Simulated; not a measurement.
# Co2Pd4Tb4, PBE: a self-consistent calculation at fixed positions

Program: an electronic-structure code (development build), plane waves with its own PAW datasets. The cell is a known structure type with other elements put in, then strained and with its atoms displaced. It was generated, and needn't be a real material.

## Input

Lengths are in Å, energies in eV and positions fractional. Keys for the starting density, mixing and convergence are left out.

```yaml
crystal:
  lattice:
    - [7.377106, -0.182127, 0.1497]
    - [-0.182127, 7.457351, -0.062517]
    - [0.074707, -0.031199, 3.677885]
  atoms:
    - { symbol: Co, position: [0.983043, 0.039851, 0.023073] }
    - { symbol: Co, position: [0.491735, 0.4917, 0.004802] }
    - { symbol: Pd, position: [0.369731, 0.875595, 0.953952] }
    - { symbol: Pd, position: [0.101197, 0.399242, 0.968083] }
    - { symbol: Pd, position: [0.66269, 0.109902, 0.964698] }
    - { symbol: Pd, position: [0.858179, 0.629961, 0.978029] }
    - { symbol: Tb, position: [0.155962, 0.710134, 0.541008] }
    - { symbol: Tb, position: [0.332368, 0.19878, 0.47949] }
    - { symbol: Tb, position: [0.824655, 0.334188, 0.523306] }
    - { symbol: Tb, position: [0.682961, 0.8421, 0.481641] }
kpoints:
  mp_grid: { grid: [3, 3, 5], shift: [0.5, 0.5, 0.5] }
magnetization:
  spin_polarized: false
scf:
  occupations: { method: fermi_dirac }
  lower_state_search: "off"
hamiltonian:
  pseudopotentials: { kind: paw }
  xc: pbe
basis:
  ecutwfc: 420
```

## Result

- Free energy: -77900.6550 eV per cell, -7790.0655 eV per atom (its zero depends on the PAW datasets)
- Energy extrapolated to zero smearing: -77898.9072 eV per cell
- Valence electrons: 182
- k-points at the start of the run: 23
- Spin: not polarised

Electrons near each atom are the smooth valence density's integral over a sphere (radii in Å: Co 1.39, Pd 1.40, Tb 1.40). The spheres may overlap, only waves up to 11 Å⁻¹ are summed, and the values aren't ionic charges.

| Atom | Electrons |
|---|---|
| Co 1 | 16.32 |
| Co 2 | 16.15 |
| Pd 3 | 17.43 |
| Pd 4 | 17.46 |
| Pd 5 | 17.56 |
| Pd 6 | 17.49 |
| Tb 7 | 17.04 |
| Tb 8 | 16.86 |
| Tb 9 | 17.10 |
| Tb 10 | 17.02 |

Long-wave Fourier components of the smooth valence density, as its integral over the cell times exp(-iG·r), in electrons:

| h k l | d, Å | Re | Im |
|---|---|---|---|
| 0 1 0 | 7.450 | 1.24 | -1.52 |
| 1 0 0 | 7.366 | 5.57 | 7.81 |
| 1 -1 0 | 5.370 | -14.7 | 4.63 |
| 1 1 0 | 5.115 | -9.70 | 2.14 |
| 0 2 0 | 3.725 | -2.75 | 3.98 |
| 2 0 0 | 3.683 | -7.32 | 6.07 |
| 0 0 1 | 3.675 | 27.2 | 11.0 |
| 1 -2 0 | 3.391 | -7.92 | 15.1 |
| 2 -1 0 | 3.367 | -15.4 | 3.08 |
| 1 0 1 | 3.342 | 3.35 | 4.87 |
| 0 1 -1 | 3.316 | 0.43 | 1.85 |
| 0 1 1 | 3.276 | -5.29 | -4.11 |
| 1 2 0 | 3.261 | 3.26 | -0.11 |
| 2 1 0 | 3.240 | -1.67 | -5.05 |

This state isn't known to be the ground state.
